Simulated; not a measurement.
# Pb2Pt4SO7, r2SCAN: a self-consistent calculation at fixed positions

Program: an electronic-structure code (development build), plane waves with its own PAW datasets. The cell is a crystal's, with a point defect. It was generated, and needn't be a real material.

## Input

Lengths are in Å, energies in eV and positions fractional. Keys for the starting density, mixing and convergence are left out.

```yaml
crystal:
  lattice:
    - [6.26256, -0.008952, 0.027648]
    - [-2.912625, 6.276743, -0.033573]
    - [-1.806783, -1.693548, 5.206724]
  atoms:
    - { symbol: Pb, position: [0.769974, 0.874555, 0.146229] }
    - { symbol: Pb, position: [0.24793, 0.144577, 0.86721] }
    - { symbol: Pt, position: [0.027903, 0.530841, 0.518343] }
    - { symbol: Pt, position: [0.478257, 0.976735, 0.493372] }
    - { symbol: Pt, position: [0.98764, 0.481729, 0.002819] }
    - { symbol: Pt, position: [0.521416, 0.502638, 0.499063] }
    - { symbol: S, position: [0.604898, 0.290458, 0.375238] }
    - { symbol: O, position: [0.411978, 0.722933, 0.647868] }
    - { symbol: O, position: [0.341194, 0.502277, 0.104196] }
    - { symbol: O, position: [0.663967, 0.498851, 0.878213] }
    - { symbol: O, position: [0.145766, 0.828719, 0.170284] }
    - { symbol: O, position: [0.860818, 0.150195, 0.855447] }
    - { symbol: O, position: [0.111678, 0.263552, 0.460859] }
    - { symbol: O, position: [0.880893, 0.73496, 0.514269] }
kpoints:
  mp_grid: { grid: [4, 3, 4], shift: [0.0, 0.0, 0.0] }
magnetization:
  spin_polarized: false
scf:
  occupations: { method: fermi_dirac }
  lower_state_search: "off"
hamiltonian:
  pseudopotentials: { kind: paw }
  xc: r2scan
basis:
  ecutwfc: 500
```

## Result

- Free energy: -78864.1011 eV per cell, -5633.1501 eV per atom (its zero depends on the PAW datasets)
- Energy extrapolated to zero smearing: -78864.0094 eV per cell
- Valence electrons: 148
- k-points at the start of the run: 26
- Spin: not polarised

Electrons near each atom are the smooth valence density's integral over a sphere (radii in Å: Pb 1.40, Pt 1.40, S 1.32, O 0.95). The spheres may overlap, only waves up to 11 Å⁻¹ are summed, and the values aren't ionic charges.

| Atom | Electrons |
|---|---|
| Pb 1 | 11.78 |
| Pb 2 | 11.81 |
| Pt 3 | 17.26 |
| Pt 4 | 17.09 |
| Pt 5 | 17.11 |
| Pt 6 | 17.56 |
| S 7 | 6.64 |
| O 8 | 5.73 |
| O 9 | 5.60 |
| O 10 | 5.63 |
| O 11 | 5.60 |
| O 12 | 5.57 |
| O 13 | 5.53 |
| O 14 | 5.63 |

Long-wave Fourier components of the smooth valence density, as its integral over the cell times exp(-iG·r), in electrons:

| h k l | d, Å | Re | Im |
|---|---|---|---|
| 0 1 0 | 5.959 | -24.0 | 4.02 |
| 1 -1 0 | 5.468 | -8.08 | -0.05 |
| 0 0 1 | 5.209 | -18.6 | 0.45 |
| 1 0 0 | 5.179 | 2.62 | -1.51 |
| 1 0 -1 | 4.779 | 19.9 | 3.75 |
| 0 1 -1 | 4.720 | -4.62 | -5.33 |
| 1 -1 -1 | 4.080 | 6.46 | 3.75 |
| 1 -1 1 | 3.524 | 8.84 | 1.12 |
| 1 1 -1 | 3.454 | -13.9 | 0.70 |
| 0 1 1 | 3.427 | 13.0 | -9.98 |
| 1 -2 0 | 3.411 | 1.86 | 6.75 |
| 1 1 0 | 3.203 | -20.0 | -3.25 |
| 1 0 1 | 3.094 | 22.5 | 0.96 |
| 0 2 -1 | 3.025 | -25.4 | 3.08 |

This state isn't known to be the ground state.
